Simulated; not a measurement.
# Ta2F6Ag2, PBE: a self-consistent calculation at fixed positions

Program: an electronic-structure code (development build), plane waves with its own PAW datasets. The cell is a known structure type with other elements put in, then strained and with its atoms displaced. It was generated, and needn't be a real material.

## Input

Lengths are in Å, energies in eV and positions fractional. Keys for the starting density, mixing and convergence are left out.

```yaml
crystal:
  lattice:
    - [5.804749, 0.061289, -0.046153]
    - [-2.849297, 5.011404, 0.068775]
    - [-0.073555, -3.31772, 4.741261]
  atoms:
    - { symbol: Ta, position: [0.978599, 0.982195, 0.978838] }
    - { symbol: Ta, position: [0.5012, 0.954962, 0.485819] }
    - { symbol: F, position: [0.856843, 0.494803, 0.706238] }
    - { symbol: F, position: [0.224187, 0.083375, 0.776185] }
    - { symbol: F, position: [0.652031, 0.911013, 0.741389] }
    - { symbol: F, position: [0.686875, 0.950783, 0.225796] }
    - { symbol: F, position: [0.221408, 0.491768, 0.216616] }
    - { symbol: F, position: [0.314792, 0.043902, 0.237832] }
    - { symbol: Ag, position: [0.257972, 0.540175, 0.764477] }
    - { symbol: Ag, position: [0.763066, 0.533412, 0.249853] }
kpoints:
  mp_grid: { grid: [4, 4, 4], shift: [0.0, 0.5, 0.5] }
magnetization:
  spin_polarized: false
scf:
  occupations: { method: fermi_dirac }
  lower_state_search: "off"
hamiltonian:
  pseudopotentials: { kind: paw }
  xc: pbe
basis:
  ecutwfc: 420
```

## Result

- Free energy: -39891.0408 eV per cell, -3989.1041 eV per atom (its zero depends on the PAW datasets)
- Energy extrapolated to zero smearing: -39890.8800 eV per cell
- Valence electrons: 106
- k-points at the start of the run: 32
- Spin: not polarised

Electrons near each atom are the smooth valence density's integral over a sphere (radii in Å: Ta 1.40, F 0.96, Ag 1.40). The spheres may overlap, only waves up to 11 Å⁻¹ are summed, and the values aren't ionic charges.

| Atom | Electrons |
|---|---|
| Ta 1 | 11.32 |
| Ta 2 | 11.68 |
| F 3 | 6.71 |
| F 4 | 6.75 |
| F 5 | 6.84 |
| F 6 | 6.80 |
| F 7 | 6.77 |
| F 8 | 6.71 |
| Ag 9 | 17.97 |
| Ag 10 | 17.95 |

Long-wave Fourier components of the smooth valence density, as its integral over the cell times exp(-iG·r), in electrons:

| h k l | d, Å | Re | Im |
|---|---|---|---|
| 1 0 0 | 4.777 | -1.99 | -0.98 |
| 0 0 1 | 4.771 | 3.10 | 0.10 |
| 1 -1 0 | 4.741 | -3.28 | 5.40 |
| 0 1 -1 | 4.727 | 1.84 | -1.21 |
| 0 1 0 | 4.157 | -2.77 | 10.2 |
| 1 0 -1 | 4.150 | -4.52 | -8.34 |
| 1 -1 1 | 4.046 | -2.79 | -0.42 |
| 1 -1 -1 | 2.939 | 29.9 | 2.12 |
| 1 1 -1 | 2.935 | 24.5 | -0.94 |
| 1 0 1 | 2.918 | 27.7 | 0.70 |
| 2 -1 0 | 2.902 | 25.9 | -9.09 |
| 0 1 -2 | 2.893 | 26.2 | -7.44 |
| 1 -2 1 | 2.881 | 22.9 | 12.1 |
| 0 1 1 | 2.509 | 0.50 | -1.67 |

This state isn't known to be the ground state.
